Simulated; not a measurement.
# Ti4OI2, a composed functional: a self-consistent calculation at fixed positions

Program: an electronic-structure code (development build), plane waves with its own PAW datasets. The cell is a known structure type with other elements put in, then strained and with its atoms displaced. It was generated, and needn't be a real material.

## Input

Lengths are in Å, energies in eV and positions fractional. Keys for the starting density, mixing and convergence are left out.

```yaml
crystal:
  lattice:
    - [0.0423, 4.375331, 0.06546]
    - [4.46117, 0.0423, 0.014152]
    - [2.227505, 2.09674, -7.551927]
  atoms:
    - { symbol: Ti, position: [0.520167, 0.010495, 0.985916] }
    - { symbol: Ti, position: [0.02436, 0.502886, 0.984488] }
    - { symbol: Ti, position: [0.13115, 0.158318, 0.699619] }
    - { symbol: Ti, position: [0.875811, 0.860612, 0.288859] }
    - { symbol: O, position: [0.980652, 0.993314, 0.011234] }
    - { symbol: I, position: [0.335324, 0.330151, 0.313353] }
    - { symbol: I, position: [0.644726, 0.644282, 0.702022] }
kpoints:
  mp_grid: { grid: [4, 4, 3], shift: [0.5, 0.5, 0.0] }
magnetization:
  spin_polarized: false
scf:
  occupations: { method: fermi_dirac }
  lower_state_search: "off"
hamiltonian:
  pseudopotentials: { kind: paw }
  xc: { exchange: slater, correlation: pbe }
total_charge: 1
basis:
  ecutwfc: 420
```

## Result

- Free energy: -24858.1587 eV per cell, -3551.1655 eV per atom (its zero depends on the PAW datasets)
- Energy extrapolated to zero smearing: -24857.9858 eV per cell
- Valence electrons: 87
- k-points at the start of the run: 24
- Spin: not polarised

Electrons near each atom are the smooth valence density's integral over a sphere (radii in Å: Ti 1.40, O 0.95, I 1.40). The spheres may overlap, only waves up to 11 Å⁻¹ are summed, and the values aren't ionic charges.

| Atom | Electrons |
|---|---|
| Ti 1 | 10.77 |
| Ti 2 | 10.69 |
| Ti 3 | 10.55 |
| Ti 4 | 10.58 |
| O 5 | 5.58 |
| I 6 | 14.93 |
| I 7 | 14.93 |

Long-wave Fourier components of the smooth valence density, as its integral over the cell times exp(-iG·r), in electrons:

| h k l | d, Å | Re | Im |
|---|---|---|---|
| 0 0 1 | 7.589 | 10.9 | 1.93 |
| 0 1 0 | 4.286 | 1.83 | -2.05 |
| 0 1 1 | 4.273 | 1.03 | -1.39 |
| 1 0 0 | 4.236 | 3.30 | -0.82 |
| 1 0 1 | 4.170 | -0.70 | 0.06 |
| 0 0 2 | 3.795 | -10.9 | 3.22 |
| 1 0 -1 | 3.358 | 11.8 | 3.79 |
| 0 1 -1 | 3.356 | 11.0 | 4.38 |
| 0 1 2 | 3.336 | 11.1 | -1.51 |
| 1 0 2 | 3.261 | 10.3 | -1.61 |
| 1 1 1 | 3.153 | 25.0 | 3.06 |
| 1 -1 0 | 3.094 | 24.8 | 2.03 |
| 1 1 0 | 2.938 | -19.4 | 2.45 |
| 1 1 2 | 2.886 | -21.0 | -0.19 |

This state isn't known to be the ground state.
